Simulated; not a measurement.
# C3N3Zr2Mn2Ge2, r2SCAN: a self-consistent calculation at fixed positions

Program: an electronic-structure code (development build), plane waves with its own PAW datasets. The cell is a stack of two films. It was generated, and needn't be a real material.

## Input

Lengths are in Å, energies in eV and positions fractional. Keys for the starting density, mixing and convergence are left out.

```yaml
crystal:
  lattice:
    - [3.211892, 0.006485, -0.03033]
    - [0.006485, 3.190848, 0.007008]
    - [-0.131034, 0.030278, 14.013603]
  atoms:
    - { symbol: C, position: [0.808965, 0.583055, 0.046077] }
    - { symbol: C, position: [0.32484, 0.082791, 0.137875] }
    - { symbol: C, position: [0.829806, 0.580298, 0.22543] }
    - { symbol: "N", position: [0.316927, 0.085617, 0.047555] }
    - { symbol: "N", position: [0.811465, 0.577174, 0.133242] }
    - { symbol: "N", position: [0.308793, 0.074379, 0.223826] }
    - { symbol: Zr, position: [0.37565, 0.352674, 0.403822] }
    - { symbol: Zr, position: [0.886735, 0.862968, 0.864033] }
    - { symbol: Mn, position: [0.881673, 0.352565, 0.63238] }
    - { symbol: Mn, position: [0.401019, 0.858159, 0.629365] }
    - { symbol: Ge, position: [0.380479, 0.344952, 0.780879] }
    - { symbol: Ge, position: [0.879683, 0.858166, 0.480715] }
kpoints:
  mp_grid: { grid: [6, 6, 2], shift: [0.5, 0.0, 0.5] }
magnetization:
  spin_polarized: false
scf:
  occupations: { method: fermi_dirac }
  lower_state_search: "off"
hamiltonian:
  pseudopotentials: { kind: paw }
  xc: r2scan
basis:
  ecutwfc: 500
```

## Result

- Free energy: -26700.2080 eV per cell, -2225.0173 eV per atom (its zero depends on the PAW datasets)
- Energy extrapolated to zero smearing: -26700.0618 eV per cell
- Valence electrons: 109
- k-points at the start of the run: 36
- Spin: not polarised

Electrons near each atom are the smooth valence density's integral over a sphere (radii in Å: C 1.06, N 1.02, Zr 1.40, Mn 1.40, Ge 1.40). The spheres may overlap, only waves up to 11 Å⁻¹ are summed, and the values aren't ionic charges.

| Atom | Electrons |
|---|---|
| C 1 | 4.28 |
| C 2 | 5.30 |
| C 3 | 4.03 |
| N 4 | 5.17 |
| N 5 | 5.87 |
| N 6 | 5.31 |
| Zr 7 | 10.35 |
| Zr 8 | 10.30 |
| Mn 9 | 15.14 |
| Mn 10 | 15.14 |
| Ge 11 | 13.63 |
| Ge 12 | 13.72 |

Long-wave Fourier components of the smooth valence density, as its integral over the cell times exp(-iG·r), in electrons:

| h k l | d, Å | Re | Im |
|---|---|---|---|
| 0 0 1 | 14.012 | -17.3 | 17.7 |
| 0 0 2 | 7.006 | -1.22 | -15.1 |
| 0 0 3 | 4.670 | -7.66 | -5.16 |
| 0 0 4 | 3.503 | -16.0 | 3.04 |
| 1 0 0 | 3.211 | -1.03 | -0.28 |
| 0 1 0 | 3.191 | 2.24 | -1.58 |
| 1 0 -1 | 3.143 | -2.12 | -0.47 |
| 1 0 1 | 3.118 | -1.18 | -5.26 |
| 0 1 1 | 3.114 | 1.10 | -4.09 |
| 0 1 -1 | 3.108 | -4.29 | -0.83 |
| 1 0 -2 | 2.940 | 8.69 | 9.96 |
| 0 1 2 | 2.909 | 9.87 | 12.2 |
| 0 1 -2 | 2.899 | 8.07 | 12.9 |
| 1 0 2 | 2.899 | 12.5 | 10.9 |

This state isn't known to be the ground state.
